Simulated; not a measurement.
# TiCl6Fe, r2SCAN +U: a self-consistent calculation at fixed positions

Program: an electronic-structure code (development build), plane waves with its own PAW datasets. The cell is a known structure type with other elements put in, at an estimated volume. It was generated, and needn't be a real material.

## Input

Lengths are in Å, energies in eV and positions fractional. Keys for the starting density, mixing and convergence are left out.

```yaml
crystal:
  lattice:
    - [0.0, 5.131056, 5.131056]
    - [5.131056, 0.0, 5.131056]
    - [5.131056, 5.131056, 0.0]
  atoms:
    - { symbol: Ti, position: [0.5, 0.5, 0.5], spin: 1.0 }
    - { symbol: Cl, position: [0.24318, 0.24318, 0.75682] }
    - { symbol: Cl, position: [0.75682, 0.75682, 0.24318] }
    - { symbol: Cl, position: [0.75682, 0.24318, 0.24318] }
    - { symbol: Cl, position: [0.24318, 0.75682, 0.75682] }
    - { symbol: Cl, position: [0.24318, 0.75682, 0.24318] }
    - { symbol: Cl, position: [0.75682, 0.24318, 0.75682] }
    - { symbol: Fe, position: [0.0, 0.0, 0.0], spin: 4.0 }
kpoints:
  mp_grid: { grid: [3, 3, 3], shift: [0.0, 0.0, 0.0] }
magnetization:
  spin_polarized: true
scf:
  occupations: { method: gaussian, width: 0.1047 }
hamiltonian:
  pseudopotentials: { kind: paw }
  xc: r2scan
  hubbard:
    projectors: all-electron-ortho-atomic
    sites:
      - { species: Fe, l: d, u_eff: 3.9 }
      - { species: Ti, l: d, u_eff: 6.32 }
      - { species: Cl, l: p, u_eff: 0.0 }
    v: [{ species: [Fe, Cl], l: [d, p], v: 1.42, r_cut: 2.995 }]
basis:
  ecutwfc: 500
```

## Result

- Free energy: -13496.9941 eV per cell, -1687.1243 eV per atom (its zero depends on the PAW datasets)
- Energy extrapolated to zero smearing: -13496.9941 eV per cell
- Valence electrons: 70
- k-points at the start of the run: 14 (the crystal's symmetry wasn't imposed)
- Spin: collinear
- Total spin moment of the cell: about 6.0 μB

Electrons near each atom are the smooth valence density's integral over a sphere (radii in Å: Ti 1.40, Cl 1.28, Fe 1.40). The spheres may overlap, only waves up to 11 Å⁻¹ are summed, and the values aren't ionic charges. The spin moments are the program's own, from other spheres that don't overlap.

| Atom | Electrons | Spin moment, μB |
|---|---|---|
| Ti 1 | 10.08 | 1.10 |
| Cl 2 | 6.19 | 0.05 |
| Cl 3 | 6.19 | 0.05 |
| Cl 4 | 6.20 | 0.09 |
| Cl 5 | 6.20 | 0.09 |
| Cl 6 | 6.20 | 0.09 |
| Cl 7 | 6.20 | 0.09 |
| Fe 8 | 14.69 | 4.06 |

Long-wave Fourier components of the smooth valence density, as its integral over the cell times exp(-iG·r), in electrons:

| h k l | d, Å | Re | Im |
|---|---|---|---|
| 0 0 1 | 5.925 | 5.77 | 0.00 |
| 0 1 0 | 5.925 | 5.77 | 0.00 |
| 1 0 0 | 5.925 | 5.77 | 0.00 |
| 1 1 1 | 5.925 | 5.77 | 0.00 |
| 0 1 1 | 5.131 | 33.8 | 0.00 |
| 1 0 1 | 5.131 | 33.8 | 0.00 |
| 1 1 0 | 5.131 | 33.9 | 0.00 |
| 0 1 -1 | 3.628 | 11.2 | 0.00 |
| 1 0 -1 | 3.628 | 11.2 | 0.00 |
| 1 1 2 | 3.628 | 11.1 | 0.00 |
| 1 2 1 | 3.628 | 11.2 | 0.00 |
| 1 -1 0 | 3.628 | 11.1 | 0.00 |
| 2 1 1 | 3.628 | 11.2 | 0.00 |
| 0 1 2 | 3.094 | 3.79 | 0.00 |

This state isn't known to be the ground state.
